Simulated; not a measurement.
# O4Tl2K2, r2SCAN: a self-consistent calculation at fixed positions

Program: an electronic-structure code (development build), plane waves with its own PAW datasets. The cell is a known structure type with other elements put in, then strained and with its atoms displaced. It was generated, and needn't be a real material.

## Input

Lengths are in Å, energies in eV and positions fractional. Keys for the starting density, mixing and convergence are left out.

```yaml
crystal:
  lattice:
    - [3.860482, 3.886802, 0.020958]
    - [3.880786, -3.906921, 0.019197]
    - [3.354734, -0.009876, -4.804676]
  atoms:
    - { symbol: O, position: [0.512554, 0.944438, 0.711046] }
    - { symbol: O, position: [0.117661, 0.47713, 0.74096] }
    - { symbol: O, position: [0.440449, 0.067631, 0.296767] }
    - { symbol: O, position: [0.894822, 0.575388, 0.200069] }
    - { symbol: Tl, position: [0.087613, 0.895, 0.772107] }
    - { symbol: Tl, position: [0.829721, 0.148206, 0.310795] }
    - { symbol: K, position: [0.661122, 0.397752, 0.756857] }
    - { symbol: K, position: [0.355866, 0.570375, 0.259282] }
kpoints:
  mp_grid: { grid: [4, 4, 4], shift: [0.0, 0.0, 0.5] }
magnetization:
  spin_polarized: false
scf:
  occupations: { method: fermi_dirac }
  lower_state_search: "off"
hamiltonian:
  pseudopotentials: { kind: paw }
  xc: r2scan
basis:
  ecutwfc: 500
```

## Result

- Free energy: -28270.9100 eV per cell, -3533.8638 eV per atom (its zero depends on the PAW datasets)
- Energy extrapolated to zero smearing: -28270.8425 eV per cell
- Valence electrons: 68
- k-points at the start of the run: 32
- Spin: not polarised

Electrons near each atom are the smooth valence density's integral over a sphere (radii in Å: O 0.95, Tl 1.40, K 1.40). The spheres may overlap, only waves up to 11 Å⁻¹ are summed, and the values aren't ionic charges.

| Atom | Electrons |
|---|---|
| O 1 | 5.57 |
| O 2 | 5.46 |
| O 3 | 5.49 |
| O 4 | 5.57 |
| Tl 5 | 11.17 |
| Tl 6 | 11.30 |
| K 7 | 7.91 |
| K 8 | 7.93 |

Long-wave Fourier components of the smooth valence density, as its integral over the cell times exp(-iG·r), in electrons:

| h k l | d, Å | Re | Im |
|---|---|---|---|
| 0 1 0 | 4.942 | 1.55 | -1.72 |
| 1 0 0 | 4.923 | 2.89 | 1.93 |
| 0 0 1 | 4.822 | -3.91 | 0.95 |
| 0 1 1 | 4.616 | -11.5 | 6.57 |
| 1 0 1 | 4.598 | 9.50 | 2.41 |
| 1 -1 0 | 3.897 | -13.4 | -2.53 |
| 1 1 1 | 3.846 | 2.14 | 0.69 |
| 1 1 0 | 3.185 | 6.45 | 2.96 |
| 1 -1 -1 | 3.032 | -7.21 | -6.28 |
| 1 -1 1 | 3.030 | 12.7 | -3.16 |
| 0 1 -1 | 2.875 | 0.72 | 1.42 |
| 1 0 -1 | 2.872 | -1.64 | -3.46 |
| 1 1 2 | 2.856 | -7.12 | 6.90 |
| 0 2 1 | 2.745 | -30.0 | 6.42 |

This state isn't known to be the ground state.
